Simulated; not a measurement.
# LiBi3, a composed functional: a self-consistent calculation at fixed positions

Program: an electronic-structure code (development build), plane waves with its own PAW datasets. The cell is a known structure type with other elements put in, at an estimated volume. It was generated, and needn't be a real material.

## Input

Lengths are in Å, energies in eV and positions fractional. Keys for the starting density, mixing and convergence are left out.

```yaml
crystal:
  lattice:
    - [4.484372, 0.0, 0.0]
    - [0.0, 4.484372, 0.0]
    - [0.0, 0.0, 4.484372]
  atoms:
    - { symbol: Li, position: [0.0, 0.0, 0.0] }
    - { symbol: Bi, position: [0.0, 0.5, 0.5] }
    - { symbol: Bi, position: [0.5, 0.0, 0.5] }
    - { symbol: Bi, position: [0.5, 0.5, 0.0] }
kpoints:
  mp_grid: { grid: [2, 2, 2], shift: [0, 0, 0] }
magnetization:
  spin_polarized: false
scf:
  occupations: { method: fermi_dirac, width: 0.1329 }
hamiltonian:
  pseudopotentials: { kind: paw }
  xc: { exchange: pbesol, correlation: pbesol, exx: { coeff: 0.13 } }
basis:
  ecutwfc: 420
```

## Result

The hybrid ran on the mesh above. Its free energy and density were then corrected to a 4×4×4 mesh, by adding the change that a PBEsol run showed between the two meshes.

- Free energy: -36996.5330 eV per cell, -9249.1333 eV per atom (its zero depends on the PAW datasets)
- Valence electrons: 48
- k-points at the start of the run: 4
- Spin: not polarised

Electrons near each atom are the smooth valence density's integral over a sphere (radii in Å: Li 1.40, Bi 1.40). The spheres may overlap, only waves up to 11 Å⁻¹ are summed, and the values aren't ionic charges.

| Atom | Electrons |
|---|---|
| Li 1 | 2.60 |
| Bi 2 | 12.97 |
| Bi 3 | 12.97 |
| Bi 4 | 12.97 |

Long-wave Fourier components of the smooth valence density, as its integral over the cell times exp(-iG·r), in electrons:

| h k l | d, Å | Re | Im |
|---|---|---|---|
| 0 0 1 | 4.484 | -8.71 | 0.00 |
| 0 1 0 | 4.484 | -8.71 | 0.00 |
| 1 0 0 | 4.484 | -8.71 | 0.00 |
| 0 1 1 | 3.171 | -6.53 | 0.00 |
| 0 1 -1 | 3.171 | -6.53 | 0.00 |
| 1 0 1 | 3.171 | -6.53 | 0.00 |
| 1 0 -1 | 3.171 | -6.53 | 0.00 |
| 1 1 0 | 3.171 | -6.53 | 0.00 |
| 1 -1 0 | 3.171 | -6.53 | 0.00 |
| 1 1 1 | 2.589 | 21.4 | 0.00 |
| 1 1 -1 | 2.589 | 21.4 | 0.00 |
| 1 -1 1 | 2.589 | 21.4 | 0.00 |
| 1 -1 -1 | 2.589 | 21.4 | 0.00 |
| 0 0 2 | 2.242 | 17.6 | 0.00 |

This state isn't known to be the ground state.
